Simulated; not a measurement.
# NbN, a composed functional: a self-consistent calculation at fixed positions

Program: an electronic-structure code (development build), plane waves with its own PAW datasets. The cell matches entry 1011319 of the Crystallography Open Database, at 1.023 times its volume per atom.

## Input

Lengths are in Å, energies in eV and positions fractional. Keys for the starting density, mixing and convergence are left out.

```yaml
crystal:
  lattice:
    - [0.0, 2.22156529, 2.22156529]
    - [2.22156529, 0.0, 2.22156529]
    - [2.22156529, 2.22156529, 0.0]
  atoms:
    - { symbol: Nb, position: [0.0, 0.0, 0.0] }
    - { symbol: "N", position: [0.5, 0.5, 0.5] }
kpoints:
  mp_grid: { grid: [7, 7, 7], shift: [0.0, 0.0, 0.0] }
magnetization:
  spin_polarized: false
scf:
  occupations: { method: fermi_dirac }
  lower_state_search: "off"
hamiltonian:
  pseudopotentials: { kind: paw }
  xc: { exchange: { rpw86: 0.13, pbe: 0.87 }, correlation: vwn5 }
basis:
  ecutwfc: 420
```

## Result

- Free energy: -4996.1967 eV per cell, -2498.0984 eV per atom (its zero depends on the PAW datasets)
- Energy extrapolated to zero smearing: -4996.1807 eV per cell
- Valence electrons: 18
- k-points at the start of the run: 20
- Spin: not polarised

Electrons near each atom are the smooth valence density's integral over a sphere (radii in Å: Nb 1.40, N 1.02). The spheres may overlap, only waves up to 11 Å⁻¹ are summed, and the values aren't ionic charges.

| Atom | Electrons |
|---|---|
| Nb 1 | 11.65 |
| N 2 | 5.10 |

Long-wave Fourier components of the smooth valence density, as its integral over the cell times exp(-iG·r), in electrons:

| h k l | d, Å | Re | Im |
|---|---|---|---|
| 0 0 1 | 2.565 | 2.61 | 0.00 |
| 0 1 0 | 2.565 | 2.61 | 0.00 |
| 1 0 0 | 2.565 | 2.61 | 0.00 |
| 1 1 1 | 2.565 | 2.61 | 0.00 |
| 0 1 1 | 2.222 | 7.03 | 0.00 |
| 1 0 1 | 2.222 | 7.03 | 0.00 |
| 1 1 0 | 2.222 | 7.03 | 0.00 |
| 0 1 -1 | 1.571 | 3.31 | 0.00 |
| 1 0 -1 | 1.571 | 3.31 | 0.00 |
| 1 1 2 | 1.571 | 3.31 | 0.00 |
| 1 -1 0 | 1.571 | 3.31 | 0.00 |
| 1 2 1 | 1.571 | 3.31 | 0.00 |
| 2 1 1 | 1.571 | 3.31 | 0.00 |
| 0 1 2 | 1.340 | 0.44 | 0.00 |

This state isn't known to be the ground state.
